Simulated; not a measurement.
# La3NAl, r2SCAN: a self-consistent calculation at fixed positions

Program: an electronic-structure code (development build), plane waves with its own PAW datasets. The cell is a known structure type with other elements put in, at an estimated volume, with no exact symmetry. It was generated, and needn't be a real material.

## Input

Lengths are in Å, energies in eV and positions fractional. Keys for the starting density, mixing and convergence are left out.

```yaml
crystal:
  lattice:
    - [4.89512554, 0.02599553, -0.04428131]
    - [0.02599553, 4.99129153, -0.02752704]
    - [-0.04428131, -0.02752704, 4.83635108]
  atoms:
    - { symbol: La, position: [0.511382, 0.486483, 0.000304] }
    - { symbol: La, position: [0.994841, 0.50086, 0.491463] }
    - { symbol: La, position: [0.492712, 0.009349, 0.498519] }
    - { symbol: "N", position: [0.497935, 0.509867, 0.508276] }
    - { symbol: Al, position: [0.016418, 0.993527, 0.003474] }
kpoints:
  mp_grid: { grid: [4, 4, 4], shift: [0.5, 0.5, 0.5] }
magnetization:
  spin_polarized: false
scf:
  occupations: { method: fermi_dirac }
  lower_state_search: "off"
hamiltonian:
  pseudopotentials: { kind: paw }
  xc: r2scan
basis:
  ecutwfc: 500
```

## Result

- Free energy: -19723.1838 eV per cell, -3944.6368 eV per atom (its zero depends on the PAW datasets)
- Energy extrapolated to zero smearing: -19723.1358 eV per cell
- Valence electrons: 41
- k-points at the start of the run: 32
- Spin: not polarised

Electrons near each atom are the smooth valence density's integral over a sphere (radii in Å: La 1.40, N 1.02, Al 1.40). The spheres may overlap, only waves up to 11 Å⁻¹ are summed, and the values aren't ionic charges.

| Atom | Electrons |
|---|---|
| La 1 | 8.40 |
| La 2 | 8.38 |
| La 3 | 8.35 |
| N 4 | 4.99 |
| Al 5 | 1.96 |

Long-wave Fourier components of the smooth valence density, as its integral over the cell times exp(-iG·r), in electrons:

| h k l | d, Å | Re | Im |
|---|---|---|---|
| 0 1 0 | 4.991 | -10.0 | -0.66 |
| 1 0 0 | 4.894 | -9.91 | 0.17 |
| 0 0 1 | 4.835 | -9.85 | -0.28 |
| 1 1 0 | 3.513 | -0.18 | -0.26 |
| 0 1 -1 | 3.492 | -0.16 | -0.36 |
| 1 -1 0 | 3.477 | -0.21 | -1.32 |
| 1 0 -1 | 3.471 | -0.20 | 0.81 |
| 0 1 1 | 3.454 | -0.17 | -0.36 |
| 1 0 1 | 3.409 | -0.16 | -0.07 |
| 1 1 -1 | 2.870 | 7.99 | -0.15 |
| 1 -1 -1 | 2.830 | 7.68 | -0.73 |
| 1 -1 1 | 2.816 | 7.52 | 0.04 |
| 1 1 1 | 2.814 | 7.60 | 0.61 |
| 0 2 0 | 2.495 | 11.3 | -0.24 |

This state isn't known to be the ground state.
